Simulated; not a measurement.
# Pd2LaAl3, r2SCAN with spin-orbit coupling: a self-consistent calculation at fixed positions

Program: an electronic-structure code (development build), plane waves with its own PAW datasets. The cell is strained, with displaced atoms. It was generated, and needn't be a real material.

## Input

Lengths are in Å, energies in eV and positions fractional. Keys for the starting density, mixing and convergence are left out.

```yaml
crystal:
  lattice:
    - [5.442576, -0.035615, -0.015006]
    - [-2.752131, 4.75965, -0.03375]
    - [-0.011515, -0.036553, 4.058406]
  atoms:
    - { symbol: Pd, position: [0.331838, 0.664599, 0.991323] }
    - { symbol: Pd, position: [0.649489, 0.328546, 0.008827] }
    - { symbol: La, position: [0.998273, 0.019469, 0.005657] }
    - { symbol: Al, position: [0.523782, 0.000936, 0.49595] }
    - { symbol: Al, position: [0.497613, 0.499375, 0.525366] }
    - { symbol: Al, position: [0.983766, 0.501248, 0.495707] }
kpoints:
  mp_grid: { grid: [4, 4, 5], shift: [0.0, 0.5, 0.0] }
magnetization:
  noncollinear: true
  spin_orbit: true
scf:
  occupations: { method: methfessel_paxton, width: 0.022 }
hamiltonian:
  pseudopotentials: { kind: paw_fr }
  xc: r2scan
basis:
  ecutwfc: 500
```

## Result

- Free energy: -21833.1964 eV per cell, -3638.8661 eV per atom (its zero depends on the PAW datasets)
- Energy extrapolated to zero smearing: -21833.1964 eV per cell
- Valence electrons: 56
- k-points at the start of the run: 40
- Spin: spinor wavefunctions, with every site's spin moment under 0.01 μB

Electrons near each atom are the smooth valence density's integral over a sphere (radii in Å: Pd 1.40, La 1.40, Al 1.40). The spheres may overlap, only waves up to 11 Å⁻¹ are summed, and the values aren't ionic charges.

| Atom | Electrons |
|---|---|
| Pd 1 | 17.59 |
| Pd 2 | 17.63 |
| La 3 | 8.26 |
| Al 4 | 2.39 |
| Al 5 | 2.44 |
| Al 6 | 2.39 |

Long-wave Fourier components of the smooth valence density, as the integral over the cell of the density times exp(-iG·r), in electrons:

| h k l | d, Å | Re | Im |
|---|---|---|---|
| 1 -1 0 | 4.747 | -8.51 | 0.52 |
| 0 1 0 | 4.741 | -9.39 | -1.19 |
| 1 0 0 | 4.694 | -10.8 | -0.47 |
| 0 0 1 | 4.058 | 30.5 | -0.09 |
| 0 1 -1 | 3.110 | -5.85 | -0.49 |
| 1 0 -1 | 3.091 | -9.31 | -0.71 |
| 1 -1 1 | 3.090 | -7.52 | 0.04 |
| 1 -1 -1 | 3.079 | -5.21 | 0.15 |
| 0 1 1 | 3.056 | -8.20 | -1.01 |
| 1 0 1 | 3.049 | -7.06 | -1.05 |
| 1 -2 0 | 2.749 | 24.5 | 1.25 |
| 2 -1 0 | 2.721 | 24.1 | 2.35 |
| 1 1 0 | 2.718 | 24.2 | 1.37 |
| 2 -2 0 | 2.373 | -8.11 | -0.15 |

This state isn't known to be the ground state.
